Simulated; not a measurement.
# H2Fe2Se4, PBE with spin-orbit coupling: a self-consistent calculation at fixed positions

Program: an electronic-structure code (development build), plane waves with its own PAW datasets. The cell is a known structure type with other elements put in, at an estimated volume. It was generated, and needn't be a real material.

## Input

Lengths are in Å, energies in eV and positions fractional. Keys for the starting density, mixing and convergence are left out.

```yaml
crystal:
  lattice:
    - [3.88210197, 0.0, 0.0]
    - [1.94105148, -7.9354731, 0.0]
    - [0.0, 0.0, -4.90971694]
  atoms:
    - { symbol: H, position: [0.0, 0.0, 0.0] }
    - { symbol: H, position: [0.0, 0.0, 0.5] }
    - { symbol: Fe, position: [0.325, 0.35, 0.75], spin: 4, spin_axis: [0.0, 0.0, -1.0] }
    - { symbol: Fe, position: [0.675, 0.65, 0.25], spin: -4, spin_axis: [0.0, 0.0, -1.0] }
    - { symbol: Se, position: [0.706, 0.588, 0.75] }
    - { symbol: Se, position: [0.294, 0.412, 0.25] }
    - { symbol: Se, position: [0.925, 0.15, 0.75] }
    - { symbol: Se, position: [0.075, 0.85, 0.25] }
kpoints:
  mp_grid: { grid: [5, 3, 4], shift: [0.0, 0.0, 0.0] }
magnetization:
  noncollinear: true
  spin_orbit: true
scf:
  occupations: { method: fermi_dirac, width: 0.0784 }
hamiltonian:
  pseudopotentials: { kind: paw_fr }
  xc: pbe
basis:
  ecutwfc: 420
```

## Result

- Free energy: -30869.9531 eV per cell, -3858.7441 eV per atom (its zero depends on the PAW datasets)
- Energy extrapolated to zero smearing: -30869.8760 eV per cell
- Valence electrons: 98
- k-points at the start of the run: 45
- Spin: spinor wavefunctions
- Total spin moment of the cell: about (0.0, 0.0, 0.0) μB

Electrons near each atom are the smooth valence density's integral over a sphere (radii in Å: H 0.66, Fe 1.40, Se 1.40). The spheres may overlap, only waves up to 11 Å⁻¹ are summed, and the values aren't ionic charges. The spin moments are the program's own, under a smooth weight round each atom that overlaps its neighbours', so an atom can show some of a neighbour's spin and they needn't add up to the total.

| Atom | Electrons | Spin moment (x, y, z), μB |
|---|---|---|
| H 1 | 0.64 | 0.00, 0.00, 0.00 |
| H 2 | 0.64 | 0.00, 0.00, 0.00 |
| Fe 3 | 15.35 | 0.00, 0.00, -2.82 |
| Fe 4 | 15.35 | 0.00, 0.00, 2.82 |
| Se 5 | 14.97 | 0.00, 0.00, 0.06 |
| Se 6 | 14.97 | 0.00, 0.00, -0.06 |
| Se 7 | 15.17 | 0.00, 0.00, -0.05 |
| Se 8 | 15.17 | 0.00, 0.00, 0.05 |

Long-wave Fourier components of the smooth valence density, as its integral over the cell times exp(-iG·r), in electrons:

| h k l | d, Å | Re | Im |
|---|---|---|---|
| 0 1 0 | 7.936 | -23.8 | 0.00 |
| 0 1 1 | 4.175 | 28.6 | 0.00 |
| 0 1 -1 | 4.175 | -28.6 | 0.00 |
| 0 2 0 | 3.968 | -3.04 | 0.00 |
| 1 0 0 | 3.771 | 5.14 | 0.00 |
| 1 1 0 | 3.771 | 5.14 | 0.00 |
| 1 2 0 | 3.130 | 44.1 | 0.00 |
| 1 -1 0 | 3.130 | 44.1 | 0.00 |
| 0 2 1 | 3.086 | 18.9 | 0.00 |
| 0 2 -1 | 3.086 | -18.9 | 0.00 |
| 1 0 1 | 2.991 | -10.5 | 0.00 |
| 1 0 -1 | 2.991 | 10.5 | 0.00 |
| 1 1 1 | 2.991 | 10.5 | 0.00 |
| 1 1 -1 | 2.991 | -10.5 | 0.00 |

This state isn't known to be the ground state.
